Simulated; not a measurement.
# AsGe, r2SCAN: a self-consistent calculation at fixed positions

Program: an electronic-structure code (development build), plane waves with its own PAW datasets. The cell is a slab in vacuum. It was generated, and needn't be a real material.

## Input

Lengths are in Å, energies in eV and positions fractional. Keys for the starting density, mixing and convergence are left out.

```yaml
crystal:
  lattice:
    - [3.701819, 0.0, 0.0]
    - [0.039324, 3.697055, 0.0]
    - [0.0, 0.0, 17.60744994]
  atoms:
    - { symbol: As, position: [0.234092, 0.761824, 0.4827502] }
    - { symbol: Ge, position: [0.71951, 0.217416, 0.5172498] }
kpoints:
  mp_grid: { grid: [5, 5, 1], shift: [0.5, 0.5, 0.0] }
magnetization:
  spin_polarized: false
scf:
  occupations: { method: fermi_dirac }
  lower_state_search: "off"
hamiltonian:
  pseudopotentials: { kind: paw }
  xc: r2scan
efield:
  axis: 3
  dipole_correction: true
basis:
  ecutwfc: 500
```

## Result

- Free energy: -9166.1268 eV per cell, -4583.0634 eV per atom (its zero depends on the PAW datasets)
- Energy extrapolated to zero smearing: -9166.1184 eV per cell
- Valence electrons: 29
- k-points at the start of the run: 13
- Spin: not polarised

Electrons near each atom are the smooth valence density's integral over a sphere (radii in Å: As 1.40, Ge 1.40). The spheres may overlap, only waves up to 11 Å⁻¹ are summed, and the values aren't ionic charges.

| Atom | Electrons |
|---|---|
| As 1 | 13.92 |
| Ge 2 | 12.64 |

Long-wave Fourier components of the smooth valence density, as its integral over the cell times exp(-iG·r), in electrons:

| h k l | d, Å | Re | Im |
|---|---|---|---|
| 0 0 1 | 17.607 | -28.4 | -0.12 |
| 0 0 2 | 8.804 | 26.8 | 0.21 |
| 0 0 3 | 5.869 | -24.3 | -0.27 |
| 0 0 4 | 4.402 | 21.4 | 0.27 |
| 1 0 0 | 3.702 | -0.90 | -0.89 |
| 0 1 0 | 3.697 | 3.03 | 0.93 |
| 1 0 1 | 3.622 | -1.43 | 0.52 |
| 1 0 -1 | 3.622 | 3.20 | 1.19 |
| 0 1 1 | 3.618 | -0.67 | -0.76 |
| 0 1 -1 | 3.618 | -5.29 | -1.02 |
| 0 0 5 | 3.522 | -18.4 | -0.23 |
| 1 0 2 | 3.412 | 3.62 | -0.10 |
| 1 0 -2 | 3.412 | -5.33 | -1.39 |
| 0 1 2 | 3.409 | -1.63 | 0.53 |

This state isn't known to be the ground state.
